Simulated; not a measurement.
# Pd6Yb2B2, PBE: a self-consistent calculation at fixed positions

Program: an electronic-structure code (development build), plane waves with its own PAW datasets. The cell is strained, with displaced atoms. It was generated, and needn't be a real material.

## Input

Lengths are in Å, energies in eV and positions fractional. Keys for the starting density, mixing and convergence are left out.

```yaml
crystal:
  lattice:
    - [4.260195, -0.191679, -4.205972]
    - [-0.049832, 4.075584, 0.141847]
    - [4.143277, 0.092015, 4.089053]
  atoms:
    - { symbol: Pd, position: [0.233222, 0.473128, 0.746029] }
    - { symbol: Pd, position: [0.768027, 0.456944, 0.251277] }
    - { symbol: Pd, position: [0.99626, 0.985994, 0.511596] }
    - { symbol: Pd, position: [0.476245, 0.01307, 0.003163] }
    - { symbol: Pd, position: [0.232332, 0.526254, 0.262315] }
    - { symbol: Pd, position: [0.721941, 0.513804, 0.746886] }
    - { symbol: Yb, position: [0.990458, 0.996143, 0.002924] }
    - { symbol: Yb, position: [0.508134, 0.987078, 0.497234] }
    - { symbol: B, position: [0.006576, 0.503649, 0.488868] }
    - { symbol: B, position: [0.481614, 0.49393, 0.004127] }
kpoints:
  mp_grid: { grid: [3, 5, 3], shift: [0.5, 0.0, 0.0] }
magnetization:
  spin_polarized: false
scf:
  occupations: { method: fermi_dirac }
  lower_state_search: "off"
hamiltonian:
  pseudopotentials: { kind: paw }
  xc: pbe
basis:
  ecutwfc: 420
```

## Result

- Free energy: -69742.9428 eV per cell, -6974.2943 eV per atom (its zero depends on the PAW datasets)
- Energy extrapolated to zero smearing: -69742.7390 eV per cell
- Valence electrons: 162
- k-points at the start of the run: 23
- Spin: not polarised

Electrons near each atom are the smooth valence density's integral over a sphere (radii in Å: Pd 1.40, Yb 1.40, B 1.15). The spheres may overlap, only waves up to 11 Å⁻¹ are summed, and the values aren't ionic charges.

| Atom | Electrons |
|---|---|
| Pd 1 | 17.67 |
| Pd 2 | 17.67 |
| Pd 3 | 17.74 |
| Pd 4 | 17.71 |
| Pd 5 | 17.81 |
| Pd 6 | 17.60 |
| Yb 7 | 22.24 |
| Yb 8 | 22.24 |
| B 9 | 3.76 |
| B 10 | 3.36 |

Long-wave Fourier components of the smooth valence density, as its integral over the cell times exp(-iG·r), in electrons:

| h k l | d, Å | Re | Im |
|---|---|---|---|
| 1 0 0 | 5.976 | 2.63 | -0.17 |
| 0 0 1 | 5.819 | -2.02 | -0.10 |
| 1 0 1 | 4.200 | 6.30 | -4.36 |
| 1 0 -1 | 4.139 | 6.03 | 1.61 |
| 0 1 0 | 4.068 | 6.96 | -0.53 |
| 1 -1 0 | 3.470 | -3.74 | 0.20 |
| 0 1 1 | 3.386 | 1.38 | -3.62 |
| 0 1 -1 | 3.284 | 2.05 | -3.07 |
| 1 1 0 | 3.265 | 0.23 | 1.55 |
| 1 -1 -1 | 3.006 | 12.7 | -16.8 |
| 2 0 0 | 2.988 | 13.0 | -1.98 |
| 1 -1 1 | 2.955 | 12.7 | 8.06 |
| 0 0 2 | 2.909 | 12.1 | -1.07 |
| 1 1 1 | 2.889 | 12.5 | -4.25 |

This state isn't known to be the ground state.
